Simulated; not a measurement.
# Al2O2Cl2, PBE: a self-consistent calculation at fixed positions

Program: an electronic-structure code (development build), plane waves with its own PAW datasets. The cell matches entry 9009194 of the Crystallography Open Database, at 1.017 times its volume per atom.

## Input

Lengths are in Å, energies in eV and positions fractional. Keys for the starting density, mixing and convergence are left out.

```yaml
crystal:
  lattice:
    - [3.640029, 0.0, 0.0]
    - [0.0, 3.629974, 0.0]
    - [0.0, 0.0, 7.712437]
  atoms:
    - { symbol: Al, position: [0.0, 0.5, 0.07] }
    - { symbol: Al, position: [0.5, 0.0, 0.93] }
    - { symbol: O, position: [0.0, 0.0, 0.94] }
    - { symbol: O, position: [0.5, 0.5, 0.06] }
    - { symbol: Cl, position: [0.0, 0.0, 0.3] }
    - { symbol: Cl, position: [0.5, 0.5, 0.7] }
kpoints:
  mp_grid: { grid: [5, 5, 3], shift: [0.0, 0.0, 0.0] }
magnetization:
  spin_polarized: false
scf:
  occupations: { method: fermi_dirac }
  lower_state_search: "off"
hamiltonian:
  pseudopotentials: { kind: paw }
  xc: pbe
basis:
  ecutwfc: 420
```

## Result

- Free energy: -4376.1563 eV per cell, -729.3594 eV per atom (its zero depends on the PAW datasets)
- Energy extrapolated to zero smearing: -4376.1563 eV per cell
- Valence electrons: 32
- k-points at the start of the run: 18
- Spin: not polarised

Electrons near each atom are the smooth valence density's integral over a sphere (radii in Å: Al 1.40, O 0.95, Cl 1.28). The spheres may overlap, only waves up to 11 Å⁻¹ are summed, and the values aren't ionic charges.

| Atom | Electrons |
|---|---|
| Al 1 | 3.08 |
| Al 2 | 3.08 |
| O 3 | 5.85 |
| O 4 | 5.85 |
| Cl 5 | 6.21 |
| Cl 6 | 6.21 |

Long-wave Fourier components of the smooth valence density, as its integral over the cell times exp(-iG·r), in electrons:

| h k l | d, Å | Re | Im |
|---|---|---|---|
| 0 0 1 | 7.712 | 10.7 | 0.00 |
| 0 0 2 | 3.856 | 0.92 | 0.00 |
| 1 0 1 | 3.292 | 0.00 | -4.49 |
| 1 0 -1 | 3.292 | 0.00 | 4.49 |
| 0 1 1 | 3.284 | 0.00 | -3.60 |
| 0 1 -1 | 3.284 | 0.00 | 3.60 |
| 1 0 2 | 2.647 | 0.00 | 8.46 |
| 1 0 -2 | 2.647 | 0.00 | -8.46 |
| 0 1 2 | 2.643 | 0.00 | 9.26 |
| 0 1 -2 | 2.643 | 0.00 | -9.26 |
| 0 0 3 | 2.571 | 7.79 | 0.00 |
| 1 1 0 | 2.570 | 13.3 | 0.00 |
| 1 -1 0 | 2.570 | 13.3 | 0.00 |
| 1 1 1 | 2.438 | 5.68 | 0.00 |

This state isn't known to be the ground state.
